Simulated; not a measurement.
# Nd2Se2, PBE +U: a self-consistent calculation at fixed positions

Program: an electronic-structure code (development build), plane waves with its own PAW datasets. The cell is a known structure type with other elements put in, at an estimated volume. It was generated, and needn't be a real material.

## Input

Lengths are in Å, energies in eV and positions fractional. Keys for the starting density, mixing and convergence are left out.

```yaml
crystal:
  lattice:
    - [3.13510951, 3.13510951, 0.0]
    - [-3.13510951, 3.13510951, 0.0]
    - [0.0, 0.0, 6.27021903]
  symmetry: { detect: false, time_reversal: true }
  atoms:
    - { symbol: Nd, position: [0.0, 0.0, 0.0], spin: 4.0 }
    - { symbol: Nd, position: [0.5, 0.5, 0.5], spin: 4.0 }
    - { symbol: Se, position: [0.0, 0.0, 0.5] }
    - { symbol: Se, position: [0.5, 0.5, 0.0] }
kpoints:
  mp_grid: { grid: [4, 4, 3], shift: [0.5, 0.5, 0.0] }
magnetization:
  spin_polarized: true
scf:
  occupations: { method: fermi_dirac, width: 0.0633 }
hamiltonian:
  pseudopotentials: { kind: paw }
  xc: pbe
  hubbard:
    projectors: all-electron-ortho-atomic
    sites: [{ species: Nd, l: f, u_eff: 2.34 }]
basis:
  ecutwfc: 420
```

## Result

- Free energy: -25607.1580 eV per cell, -6401.7895 eV per atom (its zero depends on the PAW datasets)
- Energy extrapolated to zero smearing: -25607.1317 eV per cell
- Valence electrons: 60
- k-points at the start of the run: 24
- Spin: collinear
- Total spin moment of the cell: about 7.7 μB

Electrons near each atom are the smooth valence density's integral over a sphere (radii in Å: Nd 1.40, Se 1.40). The spheres may overlap, only waves up to 11 Å⁻¹ are summed, and the values aren't ionic charges. The spin moments are the program's own, from other spheres that don't overlap.

| Atom | Electrons | Spin moment, μB |
|---|---|---|
| Nd 1 | 11.62 | 3.67 |
| Nd 2 | 11.62 | 3.67 |
| Se 3 | 15.10 | -0.04 |
| Se 4 | 15.10 | -0.04 |

Long-wave Fourier components of the smooth valence density, as its integral over the cell times exp(-iG·r), in electrons:

| h k l | d, Å | Re | Im |
|---|---|---|---|
| 0 1 1 | 3.620 | -8.14 | 0.00 |
| 0 1 -1 | 3.620 | -8.15 | 0.00 |
| 1 0 1 | 3.620 | -8.14 | 0.00 |
| 1 0 -1 | 3.620 | -8.14 | 0.00 |
| 0 0 2 | 3.135 | 36.6 | 0.00 |
| 1 1 0 | 3.135 | 36.6 | 0.00 |
| 1 -1 0 | 3.135 | 36.6 | 0.00 |
| 1 1 2 | 2.217 | 25.5 | 0.00 |
| 1 1 -2 | 2.217 | 25.5 | 0.00 |
| 1 -1 2 | 2.217 | 25.5 | 0.00 |
| 1 -1 -2 | 2.217 | 25.5 | 0.00 |
| 0 2 0 | 2.217 | 25.5 | 0.00 |
| 2 0 0 | 2.217 | 25.5 | 0.00 |
| 0 1 3 | 1.891 | -8.77 | 0.00 |

This state isn't known to be the ground state. An open f shell has many self-consistent states, and a run often ends in a higher one.
